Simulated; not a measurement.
# Mo2O4, PBE: a self-consistent calculation at fixed positions

Program: an electronic-structure code (development build), plane waves with its own PAW datasets. The cell is a known structure type with other elements put in, at an estimated volume. It was generated, and needn't be a real material.

## Input

Lengths are in Å, energies in eV and positions fractional. Keys for the starting density, mixing and convergence are left out.

```yaml
crystal:
  lattice:
    - [4.73406676, 0.0, 0.0]
    - [0.0, 4.73406676, 0.0]
    - [0.0, 0.0, 3.11194672]
  atoms:
    - { symbol: Mo, position: [0.0, 0.0, 0.0], spin: 2.0 }
    - { symbol: Mo, position: [0.5, 0.5, 0.5], spin: 2.0 }
    - { symbol: O, position: [0.304, 0.304, 0.0] }
    - { symbol: O, position: [0.696, 0.696, 0.0] }
    - { symbol: O, position: [0.804, 0.196, 0.5] }
    - { symbol: O, position: [0.196, 0.804, 0.5] }
kpoints:
  mp_grid: { grid: [4, 4, 6], shift: [0.5, 0.5, 0.5] }
magnetization:
  spin_polarized: true
scf:
  occupations: { method: fermi_dirac, width: 0.0106 }
hamiltonian:
  pseudopotentials: { kind: paw }
  xc: pbe
basis:
  ecutwfc: 420
```

## Result

- Free energy: -12182.2915 eV per cell, -2030.3819 eV per atom (its zero depends on the PAW datasets)
- Energy extrapolated to zero smearing: -12182.2909 eV per cell
- Valence electrons: 52
- k-points at the start of the run: 9
- Spin: collinear
- Total spin moment of the cell: about 3.7 μB

Electrons near each atom are the smooth valence density's integral over a sphere (radii in Å: Mo 1.40, O 0.95). The spheres may overlap, only waves up to 11 Å⁻¹ are summed, and the values aren't ionic charges. The spin moments are the program's own, from other spheres that don't overlap.

| Atom | Electrons | Spin moment, μB |
|---|---|---|
| Mo 1 | 13.01 | 1.08 |
| Mo 2 | 13.01 | 1.08 |
| O 3 | 5.76 | 0.03 |
| O 4 | 5.76 | 0.03 |
| O 5 | 5.76 | 0.03 |
| O 6 | 5.76 | 0.03 |

Long-wave Fourier components of the smooth valence density, as its integral over the cell times exp(-iG·r), in electrons:

| h k l | d, Å | Re | Im |
|---|---|---|---|
| 1 1 0 | 3.348 | 18.8 | 0.00 |
| 1 -1 0 | 3.348 | 18.8 | 0.00 |
| 0 1 1 | 2.600 | 7.61 | 0.00 |
| 0 1 -1 | 2.600 | 7.61 | 0.00 |
| 1 0 1 | 2.600 | 7.61 | 0.00 |
| 1 0 -1 | 2.600 | 7.61 | 0.00 |
| 0 2 0 | 2.367 | 0.11 | 0.00 |
| 2 0 0 | 2.367 | 0.11 | 0.00 |
| 1 1 1 | 2.279 | -12.6 | 0.00 |
| 1 1 -1 | 2.279 | -12.6 | 0.00 |
| 1 -1 1 | 2.279 | 12.6 | 0.00 |
| 1 -1 -1 | 2.279 | 12.6 | 0.00 |
| 1 2 0 | 2.117 | 7.76 | 0.00 |
| 1 -2 0 | 2.117 | -7.76 | 0.00 |

This state isn't known to be the ground state.
